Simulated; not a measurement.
# ZnTl4, ωPBEh: a self-consistent calculation at fixed positions

Program: an electronic-structure code (development build), plane waves with its own PAW datasets. The cell is a known structure type with other elements put in, at an estimated volume. It was generated, and needn't be a real material.

## Input

Lengths are in Å, energies in eV and positions fractional. Keys for the starting density, mixing and convergence are left out.

```yaml
crystal:
  lattice:
    - [0.0, 4.796236, 0.0]
    - [4.796236, 0.0, 0.0]
    - [2.398118, 2.398118, -5.785809]
  atoms:
    - { symbol: Zn, position: [0.0, 0.0, 0.0] }
    - { symbol: Tl, position: [0.75, 0.25, 0.5] }
    - { symbol: Tl, position: [0.25, 0.75, 0.5] }
    - { symbol: Tl, position: [0.38299, 0.38299, 0.23402] }
    - { symbol: Tl, position: [0.61701, 0.61701, 0.76598] }
kpoints:
  mp_grid: { grid: [3, 3, 2], shift: [0, 0, 0] }
magnetization:
  spin_polarized: false
scf:
  occupations: { method: fermi_dirac }
hamiltonian:
  pseudopotentials: { kind: paw }
  xc: wpbeh
basis:
  ecutwfc: 420
```

## Result

The hybrid ran on the mesh above. Its free energy and density were then corrected to a 4×4×3 mesh, by adding the change that a PBE run showed between the two meshes.

- Free energy: -49058.9897 eV per cell, -9811.7979 eV per atom (its zero depends on the PAW datasets)
- Valence electrons: 64
- k-points at the start of the run: 8
- Spin: not polarised

Electrons near each atom are the smooth valence density's integral over a sphere (radii in Å: Zn 1.40, Tl 1.40). The spheres may overlap, only waves up to 11 Å⁻¹ are summed, and the values aren't ionic charges.

| Atom | Electrons |
|---|---|
| Zn 1 | 10.87 |
| Tl 2 | 11.42 |
| Tl 3 | 11.42 |
| Tl 4 | 11.48 |
| Tl 5 | 11.48 |

Long-wave Fourier components of the smooth valence density, as its integral over the cell times exp(-iG·r), in electrons:

| h k l | d, Å | Re | Im |
|---|---|---|---|
| 0 0 1 | 5.786 | -8.54 | 0.00 |
| 0 1 0 | 4.431 | -4.04 | 0.00 |
| 0 1 1 | 4.431 | -4.04 | 0.00 |
| 1 0 0 | 4.431 | -4.04 | 0.00 |
| 1 0 1 | 4.431 | -4.04 | 0.00 |
| 1 1 1 | 3.392 | 8.93 | 0.00 |
| 1 -1 0 | 3.392 | 8.97 | 0.00 |
| 0 1 2 | 3.006 | 16.6 | 0.00 |
| 0 1 -1 | 3.006 | 16.7 | 0.00 |
| 1 0 2 | 3.006 | 16.6 | 0.00 |
| 1 0 -1 | 3.006 | 16.7 | 0.00 |
| 1 1 0 | 2.926 | 23.1 | 0.00 |
| 1 1 2 | 2.926 | 23.1 | 0.00 |
| 1 -1 1 | 2.926 | 23.1 | 0.00 |

This state isn't known to be the ground state.
